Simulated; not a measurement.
# V4Co4Si4, a composed functional: a self-consistent calculation at fixed positions

Program: an electronic-structure code (development build), plane waves with its own PAW datasets. The cell is disordered. It was generated, and needn't be a real material.

## Input

Lengths are in Å, energies in eV and positions fractional. Keys for the starting density, mixing and convergence are left out.

```yaml
crystal:
  lattice:
    - [6.018549, 0.442341, 1.178164]
    - [0.71331, 5.050032, 0.467384]
    - [-0.267541, -0.990525, 5.470384]
  atoms:
    - { symbol: V, position: [0.787188, 0.140828, 0.527541] }
    - { symbol: V, position: [0.28971, 0.589737, 0.404317] }
    - { symbol: V, position: [0.032914, 0.466876, 0.783248] }
    - { symbol: V, position: [0.806276, 0.621603, 0.422576] }
    - { symbol: Co, position: [0.525874, 0.969799, 0.273405] }
    - { symbol: Co, position: [0.835698, 0.241285, 0.090235] }
    - { symbol: Co, position: [0.308642, 0.875768, 0.791971] }
    - { symbol: Co, position: [0.046389, 0.814804, 0.119824] }
    - { symbol: Si, position: [0.636643, 0.984907, 0.883084] }
    - { symbol: Si, position: [0.305277, 0.251193, 0.048014] }
    - { symbol: Si, position: [0.545466, 0.57296, 0.028524] }
    - { symbol: Si, position: [0.168733, 0.166099, 0.407408] }
kpoints:
  mp_grid: { grid: [3, 4, 4], shift: [0.5, 0.0, 0.5] }
magnetization:
  spin_polarized: false
scf:
  occupations: { method: fermi_dirac }
  lower_state_search: "off"
hamiltonian:
  pseudopotentials: { kind: paw }
  xc:
    exchange: { pbe: { weight: 1.0, kappa: 1.199, mu: 0.1808 } }
    correlation: { pbe: { weight: 1.0, beta: 0.0553 } }
basis:
  ecutwfc: 420
```

## Result

- Free energy: -34606.4130 eV per cell, -2883.8677 eV per atom (its zero depends on the PAW datasets)
- Energy extrapolated to zero smearing: -34606.1806 eV per cell
- Valence electrons: 136
- k-points at the start of the run: 24
- Spin: not polarised

Electrons near each atom are the smooth valence density's integral over a sphere (radii in Å: V 1.40, Co 1.39, Si 1.40). The spheres may overlap, only waves up to 11 Å⁻¹ are summed, and the values aren't ionic charges.

| Atom | Electrons |
|---|---|
| V 1 | 12.34 |
| V 2 | 12.33 |
| V 3 | 12.25 |
| V 4 | 12.20 |
| Co 5 | 17.32 |
| Co 6 | 17.04 |
| Co 7 | 16.82 |
| Co 8 | 16.83 |
| Si 9 | 4.00 |
| Si 10 | 4.11 |
| Si 11 | 3.72 |
| Si 12 | 4.01 |

Long-wave Fourier components of the smooth valence density, as the integral over the cell of the density times exp(-iG·r), in electrons:

| h k l | d, Å | Re | Im |
|---|---|---|---|
| 1 0 0 | 5.920 | 12.6 | 3.01 |
| 0 0 1 | 5.476 | 3.23 | -18.9 |
| 0 1 0 | 4.951 | 13.1 | 11.5 |
| 1 0 1 | 4.369 | 27.0 | -0.78 |
| 1 1 0 | 4.345 | 7.53 | -3.39 |
| 0 1 -1 | 3.926 | 6.90 | 4.53 |
| 1 0 -1 | 3.743 | -4.30 | -9.66 |
| 0 1 1 | 3.462 | 11.2 | -10.2 |
| 1 -1 0 | 3.416 | -44.0 | 5.60 |
| 1 1 1 | 3.408 | 25.9 | -6.45 |
| 1 1 -1 | 3.399 | -3.59 | -3.86 |
| 1 -1 1 | 3.158 | -5.70 | -15.7 |
| 2 0 0 | 2.960 | -6.78 | 16.5 |
| 2 1 0 | 2.860 | 15.0 | 6.19 |

This state isn't known to be the ground state. Spin polarisation was switched off, and a magnetic state may lie much lower.
